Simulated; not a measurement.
# RbZn4As3, revPBE: a self-consistent calculation at fixed positions

Program: an electronic-structure code (development build), plane waves with its own PAW datasets. The cell matches entry 4326074 of the Crystallography Open Database, at 0.975 times its volume per atom.

## Input

Lengths are in Å, energies in eV and positions fractional. Keys for the starting density, mixing and convergence are left out.

```yaml
crystal:
  lattice:
    - [4.135625, 0.0, 0.0]
    - [0.0, 4.135625, 0.0]
    - [0.0, 0.0, 10.266194]
  atoms:
    - { symbol: Rb, position: [0.0, 0.0, 0.5] }
    - { symbol: Zn, position: [0.0, 0.5, 0.15912] }
    - { symbol: Zn, position: [0.5, 0.0, 0.15912] }
    - { symbol: Zn, position: [0.0, 0.5, 0.84088] }
    - { symbol: Zn, position: [0.5, 0.0, 0.84088] }
    - { symbol: As, position: [0.5, 0.5, 0.29233] }
    - { symbol: As, position: [0.5, 0.5, 0.70767] }
    - { symbol: As, position: [0.0, 0.0, 0.0] }
kpoints:
  mp_grid: { grid: [4, 4, 2], shift: [0.0, 0.0, 0.5] }
magnetization:
  spin_polarized: false
scf:
  occupations: { method: fermi_dirac, width: 0.0707 }
  lower_state_search: "off"
hamiltonian:
  pseudopotentials: { kind: paw }
  xc: revpbe
basis:
  ecutwfc: 420
```

## Result

- Free energy: -31146.6855 eV per cell, -3893.3357 eV per atom (its zero depends on the PAW datasets)
- Energy extrapolated to zero smearing: -31146.6753 eV per cell
- Valence electrons: 102
- k-points at the start of the run: 6
- Spin: not polarised

Electrons near each atom are the smooth valence density's integral over a sphere (radii in Å: Rb 1.40, Zn 1.40, As 1.40). The spheres may overlap, only waves up to 11 Å⁻¹ are summed, and the values aren't ionic charges.

| Atom | Electrons |
|---|---|
| Rb 1 | 7.43 |
| Zn 2 | 11.31 |
| Zn 3 | 11.31 |
| Zn 4 | 11.31 |
| Zn 5 | 11.31 |
| As 6 | 14.23 |
| As 7 | 14.23 |
| As 8 | 14.36 |

Long-wave Fourier components of the smooth valence density, as its integral over the cell times exp(-iG·r), in electrons:

| h k l | d, Å | Re | Im |
|---|---|---|---|
| 0 0 1 | 10.266 | 23.5 | 0.00 |
| 0 0 2 | 5.133 | -20.1 | 0.00 |
| 0 1 0 | 4.136 | -6.43 | 0.00 |
| 1 0 0 | 4.136 | -6.43 | 0.00 |
| 0 1 1 | 3.836 | 12.4 | 0.00 |
| 0 1 -1 | 3.836 | 12.4 | 0.00 |
| 1 0 1 | 3.836 | 12.4 | 0.00 |
| 1 0 -1 | 3.836 | 12.4 | 0.00 |
| 0 0 3 | 3.422 | -13.8 | 0.00 |
| 0 1 2 | 3.220 | 33.3 | 0.00 |
| 0 1 -2 | 3.220 | 33.3 | 0.00 |
| 1 0 2 | 3.220 | 33.3 | 0.00 |
| 1 0 -2 | 3.220 | 33.3 | 0.00 |
| 1 1 0 | 2.924 | 0.66 | 0.00 |

This state isn't known to be the ground state.
